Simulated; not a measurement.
# Si2Sr4Ir4, r2SCAN: a self-consistent calculation at fixed positions

Program: an electronic-structure code (development build), plane waves with its own PAW datasets. The cell is a known structure type with other elements put in, then strained and with its atoms displaced. It was generated, and needn't be a real material.

## Input

Lengths are in Å, energies in eV and positions fractional. Keys for the starting density, mixing and convergence are left out.

```yaml
crystal:
  lattice:
    - [4.884412, 2.967125, -0.027277]
    - [4.877986, -2.956471, 0.023354]
    - [1.311649, 0.063889, -7.117784]
  atoms:
    - { symbol: Si, position: [0.569245, 0.434322, 0.753978] }
    - { symbol: Si, position: [0.438879, 0.555193, 0.24811] }
    - { symbol: Sr, position: [0.722271, 0.979588, 0.148924] }
    - { symbol: Sr, position: [0.013054, 0.285014, 0.356415] }
    - { symbol: Sr, position: [0.269247, 0.022491, 0.861672] }
    - { symbol: Sr, position: [0.991467, 0.71731, 0.642347] }
    - { symbol: Ir, position: [0.768571, 0.492107, 0.989129] }
    - { symbol: Ir, position: [0.510516, 0.229549, 0.506255] }
    - { symbol: Ir, position: [0.225149, 0.503639, 0.008487] }
    - { symbol: Ir, position: [0.487152, 0.77074, 0.493817] }
kpoints:
  mp_grid: { grid: [4, 4, 3], shift: [0.5, 0.5, 0.0] }
magnetization:
  spin_polarized: false
scf:
  occupations: { method: fermi_dirac }
  lower_state_search: "off"
hamiltonian:
  pseudopotentials: { kind: paw }
  xc: r2scan
basis:
  ecutwfc: 500
```

## Result

- Free energy: -63299.2491 eV per cell, -6329.9249 eV per atom (its zero depends on the PAW datasets)
- Energy extrapolated to zero smearing: -63299.1861 eV per cell
- Valence electrons: 116
- k-points at the start of the run: 24
- Spin: not polarised

Electrons near each atom are the smooth valence density's integral over a sphere (radii in Å: Si 1.40, Sr 1.40, Ir 1.40). The spheres may overlap, only waves up to 11 Å⁻¹ are summed, and the values aren't ionic charges.

| Atom | Electrons |
|---|---|
| Si 1 | 3.92 |
| Si 2 | 3.93 |
| Sr 3 | 8.23 |
| Sr 4 | 8.22 |
| Sr 5 | 8.22 |
| Sr 6 | 8.22 |
| Ir 7 | 16.28 |
| Ir 8 | 16.23 |
| Ir 9 | 16.24 |
| Ir 10 | 16.21 |

Long-wave Fourier components of the smooth valence density, as its integral over the cell times exp(-iG·r), in electrons:

| h k l | d, Å | Re | Im |
|---|---|---|---|
| 0 0 1 | 7.117 | 0.01 | -0.15 |
| 0 1 0 | 5.043 | -18.0 | -0.61 |
| 1 0 0 | 5.038 | -16.7 | -0.27 |
| 1 1 0 | 4.800 | -7.25 | -0.06 |
| 1 1 1 | 4.364 | -0.35 | 0.00 |
| 1 0 1 | 4.344 | 26.6 | 0.34 |
| 0 1 1 | 4.281 | -25.9 | -0.84 |
| 0 1 -1 | 3.966 | -13.5 | -0.17 |
| 1 0 -1 | 3.914 | 13.7 | -0.29 |
| 1 1 -1 | 3.682 | -1.64 | -0.91 |
| 0 0 2 | 3.558 | 38.0 | 0.54 |
| 1 1 2 | 3.145 | 18.3 | -0.55 |
| 1 0 2 | 3.070 | -9.72 | -0.60 |
| 0 1 2 | 3.025 | -8.19 | -0.46 |

This state isn't known to be the ground state.
